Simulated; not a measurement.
# F6NaMnCs2, PBE: a self-consistent calculation at fixed positions

Program: an electronic-structure code (development build), plane waves with its own PAW datasets. The cell matches entry 1535062 of the Crystallography Open Database, at 1.014 times its volume per atom.

## Input

Lengths are in Å, energies in eV and positions fractional. Keys for the starting density, mixing and convergence are left out.

```yaml
crystal:
  lattice:
    - [0.0, 4.401503, 4.401503]
    - [4.401503, 0.0, 4.401503]
    - [4.401503, 4.401503, 0.0]
  atoms:
    - { symbol: F, position: [0.785, 0.215, 0.215] }
    - { symbol: F, position: [0.215, 0.785, 0.215] }
    - { symbol: F, position: [0.215, 0.785, 0.785] }
    - { symbol: F, position: [0.785, 0.215, 0.785] }
    - { symbol: F, position: [0.215, 0.215, 0.785] }
    - { symbol: F, position: [0.785, 0.785, 0.215] }
    - { symbol: Na, position: [0.5, 0.5, 0.5] }
    - { symbol: Mn, position: [0.0, 0.0, 0.0] }
    - { symbol: Cs, position: [0.25, 0.25, 0.25] }
    - { symbol: Cs, position: [0.75, 0.75, 0.75] }
kpoints:
  mp_grid: { grid: [4, 4, 4], shift: [0.0, 0.0, 0.0] }
magnetization:
  spin_polarized: false
scf:
  occupations: { method: fermi_dirac }
  lower_state_search: "off"
hamiltonian:
  pseudopotentials: { kind: paw }
  xc: pbe
basis:
  ecutwfc: 420
```

## Result

- Free energy: -21585.7175 eV per cell, -2158.5717 eV per atom (its zero depends on the PAW datasets)
- Energy extrapolated to zero smearing: -21585.5281 eV per cell
- Valence electrons: 84
- k-points at the start of the run: 8
- Spin: not polarised

Electrons near each atom are the smooth valence density's integral over a sphere (radii in Å: F 0.96, Na 1.40, Mn 1.40, Cs 1.40). The spheres may overlap, only waves up to 11 Å⁻¹ are summed, and the values aren't ionic charges.

| Atom | Electrons |
|---|---|
| F 1 | 6.71 |
| F 2 | 6.71 |
| F 3 | 6.71 |
| F 4 | 6.71 |
| F 5 | 6.71 |
| F 6 | 6.71 |
| Na 7 | 8.19 |
| Mn 8 | 15.67 |
| Cs 9 | 6.71 |
| Cs 10 | 6.71 |

Long-wave Fourier components of the smooth valence density, as its integral over the cell times exp(-iG·r), in electrons:

| h k l | d, Å | Re | Im |
|---|---|---|---|
| 0 0 1 | 5.082 | 13.5 | 0.00 |
| 0 1 0 | 5.082 | 13.5 | 0.00 |
| 1 0 0 | 5.082 | 13.5 | 0.00 |
| 1 1 1 | 5.082 | 13.5 | 0.00 |
| 0 1 1 | 4.402 | 23.1 | 0.00 |
| 1 0 1 | 4.402 | 23.1 | 0.00 |
| 1 1 0 | 4.402 | 23.1 | 0.00 |
| 1 2 1 | 3.112 | 14.5 | 0.00 |
| 2 1 1 | 3.112 | 14.5 | 0.00 |
| 0 1 -1 | 3.112 | 14.5 | 0.00 |
| 1 0 -1 | 3.112 | 14.5 | 0.00 |
| 1 1 2 | 3.112 | 14.5 | 0.00 |
| 1 -1 0 | 3.112 | 14.5 | 0.00 |
| 0 1 2 | 2.654 | 1.35 | 0.00 |

This state isn't known to be the ground state.
